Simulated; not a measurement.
# Ag2P2Eu2, PBE: a self-consistent calculation at fixed positions

Program: an electronic-structure code (development build), plane waves with its own PAW datasets. The cell is strained, with displaced atoms. It was generated, and needn't be a real material.

## Input

Lengths are in Å, energies in eV and positions fractional. Keys for the starting density, mixing and convergence are left out.

```yaml
crystal:
  lattice:
    - [2.113594, 3.850338, 0.006224]
    - [-2.189115, 3.89394, -0.047268]
    - [0.098062, -0.043441, 8.035895]
  atoms:
    - { symbol: Ag, position: [0.334176, 0.328176, 0.733088] }
    - { symbol: Ag, position: [0.615735, 0.650624, 0.236524] }
    - { symbol: P, position: [0.320813, 0.399951, 0.222167] }
    - { symbol: P, position: [0.699675, 0.683849, 0.746696] }
    - { symbol: Eu, position: [0.959359, 0.003509, 0.012755] }
    - { symbol: Eu, position: [0.048657, 0.979466, 0.488616] }
kpoints:
  mp_grid: { grid: [5, 5, 3], shift: [0.0, 0.5, 0.5] }
magnetization:
  spin_polarized: false
scf:
  occupations: { method: fermi_dirac }
  lower_state_search: "off"
hamiltonian:
  pseudopotentials: { kind: paw }
  xc: pbe
basis:
  ecutwfc: 420
```

## Result

- Free energy: -34215.4911 eV per cell, -5702.5818 eV per atom (its zero depends on the PAW datasets)
- Energy extrapolated to zero smearing: -34214.6085 eV per cell
- Valence electrons: 82
- k-points at the start of the run: 38
- Spin: not polarised

Electrons near each atom are the smooth valence density's integral over a sphere (radii in Å: Ag 1.40, P 1.39, Eu 1.40). The spheres may overlap, only waves up to 11 Å⁻¹ are summed, and the values aren't ionic charges.

| Atom | Electrons |
|---|---|
| Ag 1 | 18.25 |
| Ag 2 | 18.43 |
| P 3 | 4.87 |
| P 4 | 4.54 |
| Eu 5 | 14.76 |
| Eu 6 | 14.73 |

Long-wave Fourier components of the smooth valence density, as its integral over the cell times exp(-iG·r), in electrons:

| h k l | d, Å | Re | Im |
|---|---|---|---|
| 0 0 1 | 8.034 | 0.29 | -2.29 |
| 0 0 2 | 4.017 | -11.3 | -7.03 |
| 1 1 0 | 3.871 | 11.1 | -0.50 |
| 0 1 0 | 3.792 | 4.26 | 1.11 |
| 1 0 0 | 3.729 | 1.86 | -3.33 |
| 1 1 -1 | 3.502 | 22.0 | 11.3 |
| 1 1 1 | 3.474 | -21.0 | -6.37 |
| 0 1 -1 | 3.465 | -20.1 | -0.53 |
| 1 0 1 | 3.404 | 16.4 | 9.55 |
| 0 1 1 | 3.394 | 19.5 | 1.17 |
| 1 0 -1 | 3.361 | -16.6 | 5.47 |
| 1 1 -2 | 2.802 | 24.9 | 0.34 |
| 0 1 -2 | 2.795 | 32.9 | -1.46 |
| 1 1 2 | 2.773 | 27.0 | 3.32 |

This state isn't known to be the ground state.
